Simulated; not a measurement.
# La2O3, r2SCAN: a self-consistent calculation at fixed positions

Program: an electronic-structure code (development build), plane waves with its own PAW datasets. The cell is strained, with displaced atoms. It was generated, and needn't be a real material.

## Input

Lengths are in Å, energies in eV and positions fractional. Keys for the starting density, mixing and convergence are left out.

```yaml
crystal:
  lattice:
    - [3.950253, 0.168538, 0.020226]
    - [-1.829169, 3.293723, 0.034967]
    - [0.031497, 0.081061, 6.098701]
  atoms:
    - { symbol: La, position: [0.31482, 0.66311, 0.257752] }
    - { symbol: La, position: [0.664901, 0.338073, 0.755651] }
    - { symbol: O, position: [0.270211, 0.254485, 0.003837] }
    - { symbol: O, position: [0.781289, 0.033433, 0.004186] }
    - { symbol: O, position: [0.981669, 0.732518, 0.005222] }
kpoints:
  mp_grid: { grid: [5, 5, 3], shift: [0.0, 0.0, 0.0] }
magnetization:
  spin_polarized: false
scf:
  occupations: { method: fermi_dirac }
  lower_state_search: "off"
hamiltonian:
  pseudopotentials: { kind: paw }
  xc: r2scan
basis:
  ecutwfc: 500
```

## Result

- Free energy: -14229.8988 eV per cell, -2845.9798 eV per atom (its zero depends on the PAW datasets)
- Energy extrapolated to zero smearing: -14229.8254 eV per cell
- Valence electrons: 40
- k-points at the start of the run: 38
- Spin: not polarised

Electrons near each atom are the smooth valence density's integral over a sphere (radii in Å: La 1.40, O 0.95). The spheres may overlap, only waves up to 11 Å⁻¹ are summed, and the values aren't ionic charges.

| Atom | Electrons |
|---|---|
| La 1 | 8.55 |
| La 2 | 8.77 |
| O 3 | 5.84 |
| O 4 | 5.79 |
| O 5 | 5.81 |

Long-wave Fourier components of the smooth valence density, as its integral over the cell times exp(-iG·r), in electrons:

| h k l | d, Å | Re | Im |
|---|---|---|---|
| 0 0 1 | 6.097 | 16.8 | -0.45 |
| 1 0 0 | 3.535 | 0.41 | 0.22 |
| 0 1 0 | 3.368 | -1.15 | -1.07 |
| 1 -1 0 | 3.280 | -0.27 | -0.84 |
| 1 0 1 | 3.087 | -3.07 | 0.05 |
| 0 0 2 | 3.049 | 5.37 | -0.06 |
| 1 0 -1 | 3.030 | 11.9 | 1.34 |
| 0 1 1 | 2.981 | 10.4 | -1.42 |
| 0 1 -1 | 2.916 | -3.25 | -1.13 |
| 1 -1 -1 | 2.895 | -2.42 | -1.05 |
| 1 -1 1 | 2.882 | 10.6 | -0.39 |
| 1 0 2 | 2.333 | 6.08 | 0.06 |
| 0 1 2 | 2.290 | 5.05 | -1.10 |
| 1 0 -2 | 2.284 | 5.44 | 0.85 |

This state isn't known to be the ground state.
